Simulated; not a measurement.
# K3Ag2As2, a composed functional: a self-consistent calculation at fixed positions

Program: an electronic-structure code (development build), plane waves with its own PAW datasets. The cell is a crystal's, with a point defect. It was generated, and needn't be a real material.

## Input

Lengths are in Å, energies in eV and positions fractional. Keys for the starting density, mixing and convergence are left out.

```yaml
crystal:
  lattice:
    - [2.827475, 5.070546, -0.066872]
    - [-2.869028, 5.094537, 0.016344]
    - [-2.954046, 1.671513, 6.946388]
  atoms:
    - { symbol: K, position: [0.485321, 0.966874, 0.50134] }
    - { symbol: Ag, position: [0.475361, 0.533032, 0.982592] }
    - { symbol: Ag, position: [0.987592, 0.550436, 0.958346] }
    - { symbol: K, position: [0.02359, 0.837363, 0.271921] }
    - { symbol: K, position: [0.909989, 0.195477, 0.700038] }
    - { symbol: As, position: [0.74191, 0.505349, 0.26219] }
    - { symbol: As, position: [0.236917, 0.537809, 0.741707] }
kpoints:
  mp_grid: { grid: [4, 4, 3], shift: [0.5, 0.0, 0.5] }
magnetization:
  spin_polarized: false
scf:
  occupations: { method: fermi_dirac, width: 0.036 }
  lower_state_search: "off"
hamiltonian:
  pseudopotentials: { kind: paw }
  xc:
    exchange: { pbe: { weight: 1.0, kappa: 0.512, mu: 0.2695 } }
    correlation: lyp
basis:
  ecutwfc: 420
```

## Result

- Free energy: -29607.3651 eV per cell, -4229.6236 eV per atom (its zero depends on the PAW datasets)
- Energy extrapolated to zero smearing: -29607.3580 eV per cell
- Valence electrons: 95
- k-points at the start of the run: 24
- Spin: not polarised

Electrons near each atom are the smooth valence density's integral over a sphere (radii in Å: K 1.40, Ag 1.40, As 1.40). The spheres may overlap, only waves up to 11 Å⁻¹ are summed, and the values aren't ionic charges.

| Atom | Electrons |
|---|---|
| K 1 | 7.83 |
| Ag 2 | 18.25 |
| Ag 3 | 18.25 |
| K 4 | 7.87 |
| K 5 | 7.90 |
| As 6 | 14.01 |
| As 7 | 14.42 |

Long-wave Fourier components of the smooth valence density, as its integral over the cell times exp(-iG·r), in electrons:

| h k l | d, Å | Re | Im |
|---|---|---|---|
| 0 0 1 | 6.911 | 21.2 | 6.17 |
| 1 1 0 | 4.948 | 5.97 | 1.80 |
| 0 1 1 | 4.871 | -28.9 | 1.11 |
| 1 0 0 | 4.782 | 6.28 | 0.85 |
| 1 1 1 | 4.545 | -11.9 | 5.80 |
| 1 0 -1 | 4.520 | -16.8 | -4.66 |
| 0 1 0 | 4.458 | -42.5 | 12.2 |
| 1 1 -1 | 3.647 | 19.6 | 4.89 |
| 0 1 2 | 3.631 | -9.14 | -6.25 |
| 1 0 1 | 3.527 | 21.4 | 0.82 |
| 0 0 2 | 3.455 | -0.83 | 8.61 |
| 1 0 -2 | 3.227 | -14.8 | -5.61 |
| 1 1 2 | 3.197 | -13.5 | -5.91 |
| 0 1 -1 | 3.157 | -35.0 | 11.6 |

This state isn't known to be the ground state.
